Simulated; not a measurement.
# SrO, a composed functional: a self-consistent calculation at fixed positions

Program: an electronic-structure code (development build), plane waves with its own PAW datasets. The cell matches entry 1011328 of the Crystallography Open Database, at 1.066 times its volume per atom.

## Input

Lengths are in Å, energies in eV and positions fractional. Keys for the starting density, mixing and convergence are left out.

```yaml
crystal:
  lattice:
    - [0.0, 2.607178, 2.607178]
    - [2.607178, 0.0, 2.607178]
    - [2.607178, 2.607178, 0.0]
  atoms:
    - { symbol: Sr, position: [0.0, 0.0, 0.0] }
    - { symbol: O, position: [0.5, 0.5, 0.5] }
kpoints:
  mp_grid: { grid: [6, 6, 6], shift: [0.0, 0.0, 0.0] }
magnetization:
  spin_polarized: false
scf:
  occupations: { method: fermi_dirac }
  lower_state_search: "off"
hamiltonian:
  pseudopotentials: { kind: paw }
  xc: { exchange: { rpbe: 0.57, pbe: 0.43 }, correlation: lda }
basis:
  ecutwfc: 420
```

## Result

- Free energy: -4170.5927 eV per cell, -2085.2963 eV per atom (its zero depends on the PAW datasets)
- Energy extrapolated to zero smearing: -4170.5927 eV per cell
- Valence electrons: 16
- k-points at the start of the run: 16
- Spin: not polarised

Electrons near each atom are the smooth valence density's integral over a sphere (radii in Å: Sr 1.40, O 0.95). The spheres may overlap, only waves up to 11 Å⁻¹ are summed, and the values aren't ionic charges.

| Atom | Electrons |
|---|---|
| Sr 1 | 8.13 |
| O 2 | 5.67 |

Long-wave Fourier components of the smooth valence density, as its integral over the cell times exp(-iG·r), in electrons:

| h k l | d, Å | Re | Im |
|---|---|---|---|
| 0 0 1 | 3.010 | 0.05 | 0.00 |
| 0 1 0 | 3.010 | 0.05 | 0.00 |
| 1 0 0 | 3.010 | 0.05 | 0.00 |
| 1 1 1 | 3.010 | 0.05 | 0.00 |
| 0 1 1 | 2.607 | 8.12 | 0.00 |
| 1 0 1 | 2.607 | 8.12 | 0.00 |
| 1 1 0 | 2.607 | 8.12 | 0.00 |
| 0 1 -1 | 1.844 | 4.47 | 0.00 |
| 1 0 -1 | 1.844 | 4.47 | 0.00 |
| 1 1 2 | 1.844 | 4.47 | 0.00 |
| 1 2 1 | 1.844 | 4.47 | 0.00 |
| 1 -1 0 | 1.844 | 4.47 | 0.00 |
| 2 1 1 | 1.844 | 4.47 | 0.00 |
| 0 1 2 | 1.572 | -0.93 | 0.00 |

This state isn't known to be the ground state.
